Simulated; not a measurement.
# MnCl2, r2SCAN50: a self-consistent calculation at fixed positions

Program: an electronic-structure code (development build), plane waves with its own PAW datasets. The cell matches entry 9009130 of the Crystallography Open Database, at 0.993 times its volume per atom.

## Input

Lengths are in Å, energies in eV and positions fractional. Keys for the starting density, mixing and convergence are left out.

```yaml
crystal:
  lattice:
    - [3.677566, 0.0, 0.0]
    - [-1.838783, 3.184866, 0.0]
    - [0.0, -2.12324, 5.810005]
  atoms:
    - { symbol: Mn, position: [0.0, 0.0, 0.0], spin: 4.5 }
    - { symbol: Cl, position: [0.25, 0.5, 0.75] }
    - { symbol: Cl, position: [0.75, 0.5, 0.25] }
kpoints:
  mp_grid: { grid: [4, 4, 2], shift: [0, 0, 0] }
magnetization:
  spin_polarized: true
scf:
  occupations: { method: fermi_dirac }
hamiltonian:
  pseudopotentials: { kind: paw }
  xc: r2scan50
basis:
  ecutwfc: 500
```

## Result

The hybrid ran on the mesh above. Its free energy and density were then corrected to a 6×6×3 mesh, by adding the change that an r2SCAN run showed between the two meshes.

- Free energy: -6074.0521 eV per cell, -2024.6840 eV per atom (its zero depends on the PAW datasets)
- Valence electrons: 29
- k-points at the start of the run: 14
- Spin: collinear
- Total spin moment of the cell: about 5.0 μB

Electrons near each atom are the smooth valence density's integral over a sphere (radii in Å: Mn 1.40, Cl 1.28). The spheres may overlap, only waves up to 11 Å⁻¹ are summed, and the values aren't ionic charges. The spin moments are the program's own, from other spheres that don't overlap.

| Atom | Electrons | Spin moment, μB |
|---|---|---|
| Mn 1 | 13.75 | 4.62 |
| Cl 2 | 6.29 | 0.06 |
| Cl 3 | 6.29 | 0.06 |

Long-wave Fourier components of the smooth valence density, as its integral over the cell times exp(-iG·r), in electrons:

| h k l | d, Å | Re | Im |
|---|---|---|---|
| 0 0 1 | 5.810 | 13.1 | 0.00 |
| 0 1 -1 | 3.133 | 10.5 | 0.00 |
| 1 0 0 | 3.133 | 10.5 | 0.00 |
| 1 -1 0 | 3.133 | 10.5 | 0.00 |
| 0 1 0 | 2.991 | 3.24 | 0.00 |
| 1 0 -1 | 2.991 | 3.24 | 0.00 |
| 1 -1 1 | 2.991 | 3.24 | 0.00 |
| 0 0 2 | 2.905 | 3.43 | 0.00 |
| 1 0 1 | 2.571 | 14.8 | 0.00 |
| 1 -1 -1 | 2.571 | 14.8 | 0.00 |
| 0 1 -2 | 2.571 | 14.8 | 0.00 |
| 0 1 1 | 2.351 | 8.66 | 0.00 |
| 1 0 -2 | 2.351 | 8.66 | 0.00 |
| 1 -1 2 | 2.351 | 8.66 | 0.00 |

This state isn't known to be the ground state.
